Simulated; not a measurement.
# Si4Eu4, PBE +U: a self-consistent calculation at fixed positions

Program: an electronic-structure code (development build), plane waves with its own PAW datasets. The cell is a known structure type with other elements put in, at an estimated volume. It was generated, and needn't be a real material.

## Input

Lengths are in Å, energies in eV and positions fractional. Keys for the starting density, mixing and convergence are left out.

```yaml
crystal:
  lattice:
    - [8.51099757, 0.0, 0.0]
    - [0.0, 4.12729194, 0.0]
    - [0.0, 0.0, 6.14426868]
  atoms:
    - { symbol: Si, position: [0.028, 0.25, 0.611] }
    - { symbol: Si, position: [0.472, 0.75, 0.111] }
    - { symbol: Si, position: [0.528, 0.25, 0.889] }
    - { symbol: Si, position: [0.972, 0.75, 0.389] }
    - { symbol: Eu, position: [0.18, 0.25, 0.125] }
    - { symbol: Eu, position: [0.32, 0.75, 0.625] }
    - { symbol: Eu, position: [0.68, 0.25, 0.375] }
    - { symbol: Eu, position: [0.82, 0.75, 0.875] }
kpoints:
  mp_grid: { grid: [2, 4, 3], shift: [0.0, 0.5, 0.5] }
magnetization:
  spin_polarized: true
scf:
  occupations: { method: fermi_dirac }
hamiltonian:
  pseudopotentials: { kind: paw }
  xc: pbe
  hubbard:
    projectors: all-electron-ortho-atomic
    sites: [{ species: Eu, l: f, u_eff: 6.6 }]
basis:
  ecutwfc: 420
```

## Result

- Free energy: -37612.3093 eV per cell, -4701.5387 eV per atom (its zero depends on the PAW datasets)
- Energy extrapolated to zero smearing: -37612.2587 eV per cell
- Valence electrons: 84
- k-points at the start of the run: 8
- Spin: collinear
- Total spin moment of the cell: about 28.7 μB

Electrons near each atom are the smooth valence density's integral over a sphere (radii in Å: Si 1.40, Eu 1.40). The spheres may overlap, only waves up to 11 Å⁻¹ are summed, and the values aren't ionic charges. The spin moments are the program's own, from other spheres that don't overlap.

| Atom | Electrons | Spin moment, μB |
|---|---|---|
| Si 1 | 3.25 | -0.04 |
| Si 2 | 3.25 | -0.04 |
| Si 3 | 3.25 | -0.04 |
| Si 4 | 3.25 | -0.04 |
| Eu 5 | 14.87 | 6.95 |
| Eu 6 | 14.87 | 6.95 |
| Eu 7 | 14.87 | 6.95 |
| Eu 8 | 14.87 | 6.95 |

Long-wave Fourier components of the smooth valence density, as the integral over the cell of the density times exp(-iG·r), in electrons:

| h k l | d, Å | Re | Im |
|---|---|---|---|
| 1 0 1 | 4.982 | 8.26 | 0.00 |
| 1 0 -1 | 4.982 | 8.26 | 0.00 |
| 2 0 0 | 4.255 | -23.7 | 0.00 |
| 2 0 1 | 3.498 | -22.9 | 0.00 |
| 2 0 -1 | 3.498 | 22.9 | 0.00 |
| 0 1 1 | 3.426 | -26.5 | 0.00 |
| 0 1 -1 | 3.426 | 26.5 | 0.00 |
| 1 1 1 | 3.178 | -25.6 | 0.00 |
| 1 1 -1 | 3.178 | -25.6 | 0.00 |
| 1 -1 1 | 3.178 | 25.6 | 0.00 |
| 1 -1 -1 | 3.178 | 25.6 | 0.00 |
| 0 0 2 | 3.072 | 0.53 | 0.00 |
| 2 1 0 | 2.963 | -31.4 | 0.00 |
| 2 -1 0 | 2.963 | 31.4 | 0.00 |

This state isn't known to be the ground state.
